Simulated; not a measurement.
# SiF6N2, PBE: a self-consistent calculation at fixed positions

Program: an electronic-structure code (development build), plane waves with its own PAW datasets. The cell is strained, with displaced atoms. It was generated, and needn't be a real material.

## Input

Lengths are in Å, energies in eV and positions fractional. Keys for the starting density, mixing and convergence are left out.

```yaml
crystal:
  lattice:
    - [5.684044, -0.0144, -0.029184]
    - [-2.854493, 5.031078, -0.018491]
    - [-0.024168, -0.031635, 4.689252]
  atoms:
    - { symbol: Si, position: [0.000251, 0.002056, 0.999564] }
    - { symbol: F, position: [0.135697, 0.865648, 0.196751] }
    - { symbol: F, position: [0.136699, 0.271899, 0.203033] }
    - { symbol: F, position: [0.725329, 0.868085, 0.192071] }
    - { symbol: F, position: [0.870217, 0.138314, 0.806768] }
    - { symbol: F, position: [0.271752, 0.137946, 0.800646] }
    - { symbol: F, position: [0.866317, 0.728192, 0.796586] }
    - { symbol: "N", position: [0.329152, 0.670742, 0.25079] }
    - { symbol: "N", position: [0.672311, 0.334501, 0.74861] }
kpoints:
  mp_grid: { grid: [4, 4, 4], shift: [0.5, 0.0, 0.5] }
magnetization:
  spin_polarized: false
scf:
  occupations: { method: gaussian, width: 0.0723 }
  lower_state_search: "off"
hamiltonian:
  pseudopotentials: { kind: paw }
  xc: pbe
basis:
  ecutwfc: 420
```

## Result

- Free energy: -6240.3713 eV per cell, -693.3746 eV per atom (its zero depends on the PAW datasets)
- Energy extrapolated to zero smearing: -6240.3614 eV per cell
- Valence electrons: 56
- k-points at the start of the run: 32
- Spin: not polarised

Electrons near each atom are the smooth valence density's integral over a sphere (radii in Å: Si 1.40, F 0.96, N 1.02). The spheres may overlap, only waves up to 11 Å⁻¹ are summed, and the values aren't ionic charges.

| Atom | Electrons |
|---|---|
| Si 1 | 9.41 |
| F 2 | 6.76 |
| F 3 | 6.75 |
| F 4 | 6.76 |
| F 5 | 6.78 |
| F 6 | 6.75 |
| F 7 | 6.74 |
| N 8 | 3.95 |
| N 9 | 3.94 |

Long-wave Fourier components of the smooth valence density, as its integral over the cell times exp(-iG·r), in electrons:

| h k l | d, Å | Re | Im |
|---|---|---|---|
| 0 1 0 | 5.024 | 13.3 | -0.24 |
| 1 -1 0 | 4.958 | 12.9 | 0.15 |
| 1 0 0 | 4.936 | 13.5 | -0.24 |
| 0 0 1 | 4.689 | 14.1 | 0.06 |
| 0 1 -1 | 3.451 | -5.26 | 0.29 |
| 1 0 -1 | 3.426 | 16.8 | -0.08 |
| 1 -1 -1 | 3.411 | -5.99 | 0.05 |
| 0 1 1 | 3.405 | 16.9 | -0.32 |
| 1 -1 1 | 3.402 | 16.8 | 0.75 |
| 1 0 1 | 3.373 | -5.82 | 0.55 |
| 1 -2 0 | 2.892 | -0.28 | 0.73 |
| 1 1 0 | 2.879 | -0.34 | -0.30 |
| 2 -1 0 | 2.842 | -0.28 | -0.26 |
| 0 2 0 | 2.512 | -14.3 | 0.15 |

This state isn't known to be the ground state.
